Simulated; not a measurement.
# RbClO4, PBE: a self-consistent calculation at fixed positions

Program: an electronic-structure code (development build), plane waves with its own PAW datasets. The cell matches entry 1010571 of the Crystallography Open Database, at 1.046 times its volume per atom.

## Input

Lengths are in Å, energies in eV and positions fractional. Keys for the starting density, mixing and convergence are left out.

```yaml
crystal:
  lattice:
    - [0.0, 3.882802, 3.882802]
    - [3.882802, 0.0, 3.882802]
    - [3.882802, 3.882802, 0.0]
  atoms:
    - { symbol: Rb, position: [0.5, 0.5, 0.5] }
    - { symbol: Cl, position: [0.0, 0.0, 0.0] }
    - { symbol: O, position: [0.127, 0.127, 0.127] }
    - { symbol: O, position: [0.619, 0.127, 0.127] }
    - { symbol: O, position: [0.127, 0.127, 0.619] }
    - { symbol: O, position: [0.127, 0.619, 0.127] }
kpoints:
  mp_grid: { grid: [4, 4, 4], shift: [0.0, 0.0, 0.0] }
magnetization:
  spin_polarized: false
scf:
  occupations: { method: cold, width: 0.0474 }
  lower_state_search: "off"
hamiltonian:
  pseudopotentials: { kind: paw }
  xc: pbe
basis:
  ecutwfc: 420
```

## Result

- Free energy: -6607.2614 eV per cell, -1101.2102 eV per atom (its zero depends on the PAW datasets)
- Energy extrapolated to zero smearing: -6607.2614 eV per cell
- Valence electrons: 40
- k-points at the start of the run: 8
- Spin: not polarised

Electrons near each atom are the smooth valence density's integral over a sphere (radii in Å: Rb 1.40, Cl 1.28, O 0.95). The spheres may overlap, only waves up to 11 Å⁻¹ are summed, and the values aren't ionic charges.

| Atom | Electrons |
|---|---|
| Rb 1 | 7.44 |
| Cl 2 | 7.30 |
| O 3 | 5.49 |
| O 4 | 5.49 |
| O 5 | 5.49 |
| O 6 | 5.49 |

Long-wave Fourier components of the smooth valence density, as its integral over the cell times exp(-iG·r), in electrons:

| h k l | d, Å | Re | Im |
|---|---|---|---|
| 0 0 1 | 4.484 | 5.72 | -7.70 |
| 0 1 0 | 4.484 | 5.72 | -7.70 |
| 1 0 0 | 4.484 | 5.72 | -7.70 |
| 1 1 1 | 4.484 | 5.72 | 7.70 |
| 0 1 1 | 3.883 | 9.16 | 0.00 |
| 1 0 1 | 3.883 | 9.16 | 0.00 |
| 1 1 0 | 3.883 | 9.16 | 0.00 |
| 1 2 1 | 2.746 | 6.12 | 0.00 |
| 2 1 1 | 2.746 | 6.12 | 0.00 |
| 0 1 -1 | 2.746 | 6.12 | 0.00 |
| 1 0 -1 | 2.746 | 6.12 | 0.00 |
| 1 1 2 | 2.746 | 6.12 | 0.00 |
| 1 -1 0 | 2.746 | 6.12 | 0.00 |
| 0 1 2 | 2.341 | -5.93 | -5.09 |

This state isn't known to be the ground state.
